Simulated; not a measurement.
# AsDy, PBE +U with spin-orbit coupling: a self-consistent calculation at fixed positions

Program: an electronic-structure code (development build), plane waves with its own PAW datasets. The cell is a crystal's, with a point defect. It was generated, and needn't be a real material.

## Input

Lengths are in Å, energies in eV and positions fractional. Keys for the starting density, mixing and convergence are left out.

```yaml
crystal:
  lattice:
    - [-0.03352, 2.936254, 2.896012]
    - [2.899467, -0.037528, 2.900019]
    - [2.898047, 2.938841, -0.036108]
  atoms:
    - { symbol: As, position: [0.02244, 0.997714, 0.955356] }
    - { symbol: Dy, position: [0.535457, 0.508427, 0.51506], spin: 5, spin_axis: [0.70212, 0.712, -0.00875] }
kpoints:
  mp_grid: { grid: [5, 5, 5], shift: [0.0, 0.0, 0.0] }
magnetization:
  noncollinear: true
  spin_orbit: true
scf:
  occupations: { method: fermi_dirac, width: 0.1076 }
hamiltonian:
  pseudopotentials: { kind: paw_fr }
  xc: pbe
  hubbard:
    sites: [{ species: Dy, l: f, u_eff: 6.92 }]
    projectors: all-electron-ortho-atomic
basis:
  ecutwfc: 420
```

## Result

- Free energy: -15475.8161 eV per cell, -7737.9081 eV per atom (its zero depends on the PAW datasets)
- Energy extrapolated to zero smearing: -15475.8135 eV per cell
- Valence electrons: 35
- k-points at the start of the run: 125
- Spin: spinor wavefunctions
- Total spin moment of the cell: about (2.1, 3.9, -2.1) μB

Electrons near each atom are the smooth valence density's integral over a sphere (radii in Å: As 1.40, Dy 1.40). The spheres may overlap, only waves up to 11 Å⁻¹ are summed, and the values aren't ionic charges. The spin moments are the program's own, under a smooth weight round each atom that overlaps its neighbours', so an atom can show some of a neighbour's spin and they needn't add up to the total.

| Atom | Electrons | Spin moment (x, y, z), μB |
|---|---|---|
| As 1 | 14.27 | -0.01, -0.02, 0.01 |
| Dy 2 | 17.70 | 2.04, 3.76, -2.02 |

Eigenvalues of the Hubbard occupation matrices (spin and orbital together):

- Dy 2 4f: 0.00 0.00 0.01 0.01 0.01 1.00 1.00 1.00 1.00 1.00 1.00 1.00 1.00 1.00

Long-wave Fourier components of the smooth valence density, as its integral over the cell times exp(-iG·r), in electrons:

| h k l | d, Å | Re | Im |
|---|---|---|---|
| 0 1 0 | 3.398 | -2.55 | 0.88 |
| 0 0 1 | 3.397 | -2.94 | 4.34 |
| 1 0 0 | 3.393 | -2.35 | 1.45 |
| 1 1 1 | 3.341 | -1.76 | 6.55 |
| 1 0 1 | 2.956 | 21.6 | -2.43 |
| 1 1 0 | 2.916 | 21.6 | -4.56 |
| 0 1 1 | 2.915 | 21.5 | 1.12 |
| 0 1 -1 | 2.090 | 16.1 | -1.58 |
| 1 -1 0 | 2.088 | 16.1 | -2.66 |
| 1 0 -1 | 2.073 | 15.5 | -4.15 |
| 1 1 2 | 2.063 | 14.5 | -0.87 |
| 2 1 1 | 2.062 | 14.7 | -4.83 |
| 1 2 1 | 2.050 | 15.2 | -2.38 |
| 1 -1 1 | 1.789 | -0.86 | 2.67 |

This state isn't known to be the ground state. An open f shell has many self-consistent states, and a run often ends in a higher one.
